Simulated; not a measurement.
# O3BaZr, r2SCAN: a self-consistent calculation at fixed positions

Program: an electronic-structure code (development build), plane waves with its own PAW datasets. The cell is a known structure type with other elements put in, at an estimated volume, with no exact symmetry. It was generated, and needn't be a real material.

## Input

Lengths are in Å, energies in eV and positions fractional. Keys for the starting density, mixing and convergence are left out.

```yaml
crystal:
  lattice:
    - [4.16613858, 0.00522941, -0.01544879]
    - [0.00522941, 4.25749594, 0.01423862]
    - [-0.01544879, 0.01423862, 4.20014376]
  atoms:
    - { symbol: O, position: [0.024662, 0.522076, 0.481735] }
    - { symbol: O, position: [0.486151, 0.000549, 0.51269] }
    - { symbol: O, position: [0.487582, 0.477441, 0.988143] }
    - { symbol: Ba, position: [0.993078, 0.019706, 0.01314] }
    - { symbol: Zr, position: [0.52711, 0.51248, 0.478143] }
kpoints:
  mp_grid: { grid: [4, 4, 4], shift: [0.0, 0.5, 0.5] }
magnetization:
  spin_polarized: false
scf:
  occupations: { method: fermi_dirac }
  lower_state_search: "off"
hamiltonian:
  pseudopotentials: { kind: paw }
  xc: r2scan
basis:
  ecutwfc: 500
```

## Result

- Free energy: -11875.1619 eV per cell, -2375.0324 eV per atom (its zero depends on the PAW datasets)
- Energy extrapolated to zero smearing: -11875.1619 eV per cell
- Valence electrons: 40
- k-points at the start of the run: 32
- Spin: not polarised

Electrons near each atom are the smooth valence density's integral over a sphere (radii in Å: O 0.95, Ba 1.40, Zr 1.40). The spheres may overlap, only waves up to 11 Å⁻¹ are summed, and the values aren't ionic charges.

| Atom | Electrons |
|---|---|
| O 1 | 5.77 |
| O 2 | 5.73 |
| O 3 | 5.75 |
| Ba 4 | 7.36 |
| Zr 5 | 10.35 |

Long-wave Fourier components of the smooth valence density, as its integral over the cell times exp(-iG·r), in electrons:

| h k l | d, Å | Re | Im |
|---|---|---|---|
| 0 1 0 | 4.257 | -7.65 | -0.10 |
| 0 0 1 | 4.200 | -7.62 | -1.32 |
| 1 0 0 | 4.166 | -7.63 | -0.15 |
| 0 1 1 | 3.000 | 4.70 | -1.07 |
| 1 1 0 | 2.981 | 4.51 | 0.24 |
| 0 1 -1 | 2.980 | 4.34 | -3.21 |
| 1 -1 0 | 2.974 | 4.51 | -0.60 |
| 1 0 -1 | 2.969 | 4.36 | 0.62 |
| 1 0 1 | 2.947 | 4.54 | -0.79 |
| 1 -1 -1 | 2.439 | 9.19 | 1.16 |
| 1 1 -1 | 2.432 | 9.16 | 1.36 |
| 1 1 1 | 2.430 | 9.00 | 0.61 |
| 1 -1 1 | 2.416 | 9.12 | 0.43 |
| 0 2 0 | 2.129 | 14.6 | -0.87 |

This state isn't known to be the ground state.
